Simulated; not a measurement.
# Rb2O2I2, a composed functional: a self-consistent calculation at fixed positions

Program: an electronic-structure code (development build), plane waves with its own PAW datasets. The cell is a known structure type with other elements put in, at an estimated volume. It was generated, and needn't be a real material.

## Input

Lengths are in Å, energies in eV and positions fractional. Keys for the starting density, mixing and convergence are left out.

```yaml
crystal:
  lattice:
    - [4.188931, 0.0, 0.0]
    - [0.0, 4.188931, 0.0]
    - [0.0, 0.0, 9.547839]
  atoms:
    - { symbol: Rb, position: [0.0, 0.5, 0.132] }
    - { symbol: Rb, position: [0.5, 0.0, 0.868] }
    - { symbol: O, position: [0.0, 0.0, 0.0] }
    - { symbol: O, position: [0.5, 0.5, 0.0] }
    - { symbol: I, position: [0.0, 0.5, 0.667] }
    - { symbol: I, position: [0.5, 0.0, 0.333] }
kpoints:
  mp_grid: { grid: [4, 4, 2], shift: [0.0, 0.0, 0.5] }
magnetization:
  spin_polarized: false
scf:
  occupations: { method: fermi_dirac, width: 0.0838 }
  lower_state_search: "off"
hamiltonian:
  pseudopotentials: { kind: paw }
  xc:
    exchange: { pbe: { weight: 1.0, kappa: 1.108, mu: 0.1027 } }
    correlation: pbesol
basis:
  ecutwfc: 420
```

## Result

- Free energy: -22348.1440 eV per cell, -3724.6907 eV per atom (its zero depends on the PAW datasets)
- Energy extrapolated to zero smearing: -22347.9848 eV per cell
- Valence electrons: 64
- k-points at the start of the run: 6
- Spin: not polarised

Electrons near each atom are the smooth valence density's integral over a sphere (radii in Å: Rb 1.40, O 0.95, I 1.40). The spheres may overlap, only waves up to 11 Å⁻¹ are summed, and the values aren't ionic charges.

| Atom | Electrons |
|---|---|
| Rb 1 | 7.62 |
| Rb 2 | 7.62 |
| O 3 | 5.34 |
| O 4 | 5.34 |
| I 5 | 14.92 |
| I 6 | 14.92 |

Long-wave Fourier components of the smooth valence density, as its integral over the cell times exp(-iG·r), in electrons:

| h k l | d, Å | Re | Im |
|---|---|---|---|
| 0 0 1 | 9.548 | 6.88 | 0.00 |
| 0 0 2 | 4.774 | -3.91 | 0.00 |
| 0 1 1 | 3.836 | 0.00 | -12.9 |
| 0 1 -1 | 3.836 | 0.00 | 12.9 |
| 1 0 1 | 3.836 | 0.00 | 12.9 |
| 1 0 -1 | 3.836 | 0.00 | -12.9 |
| 0 0 3 | 3.183 | 23.0 | 0.00 |
| 0 1 2 | 3.149 | 0.00 | 26.9 |
| 0 1 -2 | 3.149 | 0.00 | -26.9 |
| 1 0 2 | 3.149 | 0.00 | -26.9 |
| 1 0 -2 | 3.149 | 0.00 | 26.9 |
| 1 1 0 | 2.962 | -19.4 | 0.00 |
| 1 -1 0 | 2.962 | -19.4 | 0.00 |
| 1 1 1 | 2.829 | 12.7 | 0.00 |

This state isn't known to be the ground state.
